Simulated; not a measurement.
# NaScTe2, PBE: a self-consistent calculation at fixed positions

Program: an electronic-structure code (development build), plane waves with its own PAW datasets. The cell is strained, with displaced atoms. It was generated, and needn't be a real material.

## Input

Lengths are in Å, energies in eV and positions fractional. Keys for the starting density, mixing and convergence are left out.

```yaml
crystal:
  lattice:
    - [4.126861, 0.052047, 0.008396]
    - [-2.018356, 3.656408, -0.076136]
    - [-2.033467, 1.053656, 7.63789]
  atoms:
    - { symbol: Na, position: [0.043594, 0.966739, 0.98775] }
    - { symbol: Sc, position: [0.583356, 0.539162, 0.500827] }
    - { symbol: Te, position: [0.360332, 0.749496, 0.716639] }
    - { symbol: Te, position: [0.771854, 0.171211, 0.283644] }
kpoints:
  mp_grid: { grid: [5, 5, 3], shift: [0.0, 0.0, 0.5] }
magnetization:
  spin_polarized: false
scf:
  occupations: { method: fermi_dirac }
  lower_state_search: "off"
hamiltonian:
  pseudopotentials: { kind: paw }
  xc: pbe
basis:
  ecutwfc: 420
```

## Result

- Free energy: -17586.4681 eV per cell, -4396.6170 eV per atom (its zero depends on the PAW datasets)
- Energy extrapolated to zero smearing: -17586.4673 eV per cell
- Valence electrons: 52
- k-points at the start of the run: 38
- Spin: not polarised

Electrons near each atom are the smooth valence density's integral over a sphere (radii in Å: Na 1.40, Sc 1.40, Te 1.40). The spheres may overlap, only waves up to 11 Å⁻¹ are summed, and the values aren't ionic charges.

| Atom | Electrons |
|---|---|
| Na 1 | 8.22 |
| Sc 2 | 9.52 |
| Te 3 | 14.27 |
| Te 4 | 14.23 |

Long-wave Fourier components of the smooth valence density, as its integral over the cell times exp(-iG·r), in electrons:

| h k l | d, Å | Re | Im |
|---|---|---|---|
| 0 0 1 | 7.662 | -7.59 | 0.69 |
| 0 0 2 | 3.831 | -6.14 | 1.08 |
| 0 1 0 | 3.655 | 5.14 | 4.61 |
| 1 0 0 | 3.585 | -4.89 | 4.10 |
| 1 -1 -1 | 3.507 | 3.21 | -5.03 |
| 1 0 -1 | 3.483 | -4.52 | 1.67 |
| 0 1 1 | 3.465 | -7.05 | -5.02 |
| 1 -1 0 | 3.424 | -3.66 | 7.86 |
| 0 1 -1 | 3.155 | 30.1 | 3.69 |
| 1 0 1 | 3.053 | 29.5 | -12.3 |
| 1 -1 -2 | 2.996 | 24.6 | -15.9 |
| 1 0 -2 | 2.874 | 11.4 | -4.42 |
| 1 -1 1 | 2.847 | 2.67 | -2.90 |
| 0 1 2 | 2.820 | 3.30 | 4.63 |

This state isn't known to be the ground state.
